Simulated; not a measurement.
# Mo2C, HSE06: a self-consistent calculation at fixed positions

Program: an electronic-structure code (development build), plane waves with its own PAW datasets. The cell is a known structure type with other elements put in, at an estimated volume. It was generated, and needn't be a real material.

## Input

Lengths are in Å, energies in eV and positions fractional. Keys for the starting density, mixing and convergence are left out.

```yaml
crystal:
  lattice:
    - [0.0, 2.551326, 2.551326]
    - [2.551326, 0.0, 2.551326]
    - [2.551326, 2.551326, 0.0]
  atoms:
    - { symbol: Mo, position: [0.25, 0.25, 0.25] }
    - { symbol: Mo, position: [0.75, 0.75, 0.75] }
    - { symbol: C, position: [0.0, 0.0, 0.0] }
kpoints:
  mp_grid: { grid: [4, 4, 4], shift: [0, 0, 0] }
magnetization:
  spin_polarized: false
scf:
  occupations: { method: gaussian, width: 0.0183 }
hamiltonian:
  pseudopotentials: { kind: paw }
  xc: hse06
basis:
  ecutwfc: 420
```

## Result

The hybrid ran on the mesh above. Its free energy and density were then corrected to a 6×6×6 mesh, by adding the change that a PBE run showed between the two meshes.

- Free energy: -10164.2338 eV per cell, -3388.0779 eV per atom (its zero depends on the PAW datasets)
- Valence electrons: 32
- k-points at the start of the run: 8
- Spin: not polarised

Electrons near each atom are the smooth valence density's integral over a sphere (radii in Å: Mo 1.40, C 1.06). The spheres may overlap, only waves up to 11 Å⁻¹ are summed, and the values aren't ionic charges.

| Atom | Electrons |
|---|---|
| Mo 1 | 13.52 |
| Mo 2 | 13.52 |
| C 3 | 4.17 |

Long-wave Fourier components of the smooth valence density, as its integral over the cell times exp(-iG·r), in electrons:

| h k l | d, Å | Re | Im |
|---|---|---|---|
| 0 0 1 | 2.946 | 2.33 | 0.00 |
| 0 1 0 | 2.946 | 2.33 | 0.00 |
| 1 0 0 | 2.946 | 2.33 | 0.00 |
| 1 1 1 | 2.946 | 2.33 | 0.00 |
| 0 1 1 | 2.551 | -10.9 | 0.00 |
| 1 0 1 | 2.551 | -10.9 | 0.00 |
| 1 1 0 | 2.551 | -10.9 | 0.00 |
| 0 1 -1 | 1.804 | 7.94 | 0.00 |
| 1 0 -1 | 1.804 | 7.94 | 0.00 |
| 1 1 2 | 1.804 | 7.94 | 0.00 |
| 1 2 1 | 1.804 | 7.94 | 0.00 |
| 1 -1 0 | 1.804 | 7.94 | 0.00 |
| 2 1 1 | 1.804 | 7.94 | 0.00 |
| 0 1 2 | 1.538 | 0.42 | 0.00 |

This state isn't known to be the ground state.
